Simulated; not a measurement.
# Ru4La4Sn4, r2SCAN with spin-orbit coupling: a self-consistent calculation at fixed positions

Program: an electronic-structure code (development build), plane waves with its own PAW datasets. The cell is a known structure type with other elements put in, then strained and with its atoms displaced. It was generated, and needn't be a real material.

## Input

Lengths are in Å, energies in eV and positions fractional. Keys for the starting density, mixing and convergence are left out.

```yaml
crystal:
  lattice:
    - [7.553945, 0.318995, 0.053469]
    - [0.196666, 4.633328, 0.027391]
    - [0.056936, 0.04731, 7.851442]
  atoms:
    - { symbol: Ru, position: [0.710768, 0.258634, 0.587681] }
    - { symbol: Ru, position: [0.779753, 0.754626, 0.074783] }
    - { symbol: Ru, position: [0.188425, 0.24824, 0.906436] }
    - { symbol: Ru, position: [0.295285, 0.746641, 0.404366] }
    - { symbol: La, position: [0.486511, 0.227544, 0.18947] }
    - { symbol: La, position: [3.4e-05, 0.751351, 0.698356] }
    - { symbol: La, position: [0.994432, 0.243087, 0.294783] }
    - { symbol: La, position: [0.508615, 0.734223, 0.781474] }
    - { symbol: Sn, position: [0.82254, 0.27137, 0.936027] }
    - { symbol: Sn, position: [0.691118, 0.750325, 0.419002] }
    - { symbol: Sn, position: [0.312386, 0.252498, 0.563304] }
    - { symbol: Sn, position: [0.187874, 0.752711, 0.072867] }
kpoints:
  mp_grid: { grid: [3, 4, 3], shift: [0.5, 0.0, 0.5] }
magnetization:
  noncollinear: true
  spin_orbit: true
scf:
  occupations: { method: fermi_dirac, width: 0.0974 }
hamiltonian:
  pseudopotentials: { kind: paw_fr }
  xc: r2scan
basis:
  ecutwfc: 500
```

## Result

- Free energy: -72658.5501 eV per cell, -6054.8792 eV per atom (its zero depends on the PAW datasets)
- Energy extrapolated to zero smearing: -72658.3993 eV per cell
- Valence electrons: 164
- k-points at the start of the run: 19
- Spin: spinor wavefunctions, with every site's spin moment under 0.01 μB

Electrons near each atom are the smooth valence density's integral over a sphere (radii in Å: Ru 1.40, La 1.40, Sn 1.40). The spheres may overlap, only waves up to 11 Å⁻¹ are summed, and the values aren't ionic charges.

| Atom | Electrons |
|---|---|
| Ru 1 | 15.16 |
| Ru 2 | 15.23 |
| Ru 3 | 15.19 |
| Ru 4 | 15.20 |
| La 5 | 8.27 |
| La 6 | 8.27 |
| La 7 | 8.28 |
| La 8 | 8.28 |
| Sn 9 | 12.60 |
| Sn 10 | 12.50 |
| Sn 11 | 12.51 |
| Sn 12 | 12.50 |

Long-wave Fourier components of the smooth valence density, as its integral over the cell times exp(-iG·r), in electrons:

| h k l | d, Å | Re | Im |
|---|---|---|---|
| 0 0 1 | 7.851 | 0.71 | -0.68 |
| 1 0 0 | 7.533 | 1.59 | 0.79 |
| 1 0 1 | 5.473 | 18.6 | 3.15 |
| 1 0 -1 | 5.399 | 21.4 | -0.85 |
| 0 1 0 | 4.621 | -1.23 | 0.16 |
| 1 1 0 | 4.096 | -0.90 | -4.71 |
| 0 1 1 | 4.002 | 20.0 | -2.45 |
| 0 1 -1 | 3.963 | -19.3 | 2.60 |
| 0 0 2 | 3.925 | 27.1 | 0.27 |
| 1 -1 0 | 3.799 | 0.70 | 1.63 |
| 2 0 0 | 3.767 | -44.1 | -1.26 |
| 1 1 1 | 3.657 | -5.60 | -2.54 |
| 1 1 -1 | 3.606 | -7.74 | -2.45 |
| 1 0 2 | 3.501 | 12.2 | 5.21 |

This state isn't known to be the ground state.
